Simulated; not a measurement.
# Sc6Sb2Fe, LDA: a self-consistent calculation at fixed positions

Program: an electronic-structure code (development build), plane waves with its own PAW datasets. The cell matches entry 1531851 of the Crystallography Open Database, at 0.994 times its volume per atom.

## Input

Lengths are in Å, energies in eV and positions fractional. Keys for the starting density, mixing and convergence are left out.

```yaml
crystal:
  lattice:
    - [3.785708, 6.557034, 0.0]
    - [-3.785708, 6.557034, 0.0]
    - [0.0, 0.0, 3.928913]
  atoms:
    - { symbol: Sc, position: [0.234, 0.766, 0.0] }
    - { symbol: Sc, position: [0.766, 0.0, 0.0] }
    - { symbol: Sc, position: [0.0, 0.234, 0.0] }
    - { symbol: Sb, position: [0.3333, 0.3334, 0.0] }
    - { symbol: Sb, position: [0.6667, 0.6666, 0.0] }
    - { symbol: Sc, position: [0.605, 0.395, 0.5] }
    - { symbol: Sc, position: [0.395, 0.0, 0.5] }
    - { symbol: Sc, position: [0.0, 0.605, 0.5] }
    - { symbol: Fe, position: [0.0, 0.0, 0.5] }
kpoints:
  mp_grid: { grid: [3, 3, 5], shift: [0.0, 0.0, 0.0] }
magnetization:
  spin_polarized: false
scf:
  occupations: { method: methfessel_paxton, width: 0.0264 }
  lower_state_search: "off"
hamiltonian:
  pseudopotentials: { kind: paw }
  xc: lda
basis:
  ecutwfc: 420
```

## Result

- Free energy: -29631.3456 eV per cell, -3292.3717 eV per atom (its zero depends on the PAW datasets)
- Energy extrapolated to zero smearing: -29631.3458 eV per cell
- Valence electrons: 112
- k-points at the start of the run: 12
- Spin: not polarised

Electrons near each atom are the smooth valence density's integral over a sphere (radii in Å: Sc 1.40, Sb 1.40, Fe 1.40). The spheres may overlap, only waves up to 11 Å⁻¹ are summed, and the values aren't ionic charges.

| Atom | Electrons |
|---|---|
| Sc 1 | 9.66 |
| Sc 2 | 9.66 |
| Sc 3 | 9.66 |
| Sb 4 | 13.36 |
| Sb 5 | 13.36 |
| Sc 6 | 9.49 |
| Sc 7 | 9.49 |
| Sc 8 | 9.49 |
| Fe 9 | 15.76 |

Long-wave Fourier components of the smooth valence density, as its integral over the cell times exp(-iG·r), in electrons:

| h k l | d, Å | Re | Im |
|---|---|---|---|
| 0 1 0 | 6.557 | 7.67 | 0.00 |
| 1 0 0 | 6.557 | 7.68 | 0.00 |
| 1 1 0 | 6.557 | 7.68 | 0.00 |
| 0 0 1 | 3.929 | 8.48 | 0.00 |
| 1 -1 0 | 3.786 | 18.2 | -3.00 |
| 1 2 0 | 3.786 | 18.2 | -3.00 |
| 2 1 0 | 3.786 | 18.2 | 3.00 |
| 0 1 1 | 3.370 | -9.68 | 0.00 |
| 0 1 -1 | 3.370 | -9.68 | 0.00 |
| 1 0 1 | 3.370 | -9.67 | 0.00 |
| 1 0 -1 | 3.370 | -9.67 | 0.00 |
| 1 1 1 | 3.370 | -9.67 | 0.00 |
| 1 1 -1 | 3.370 | -9.67 | 0.00 |
| 0 2 0 | 3.279 | 6.04 | 0.00 |

This state isn't known to be the ground state.
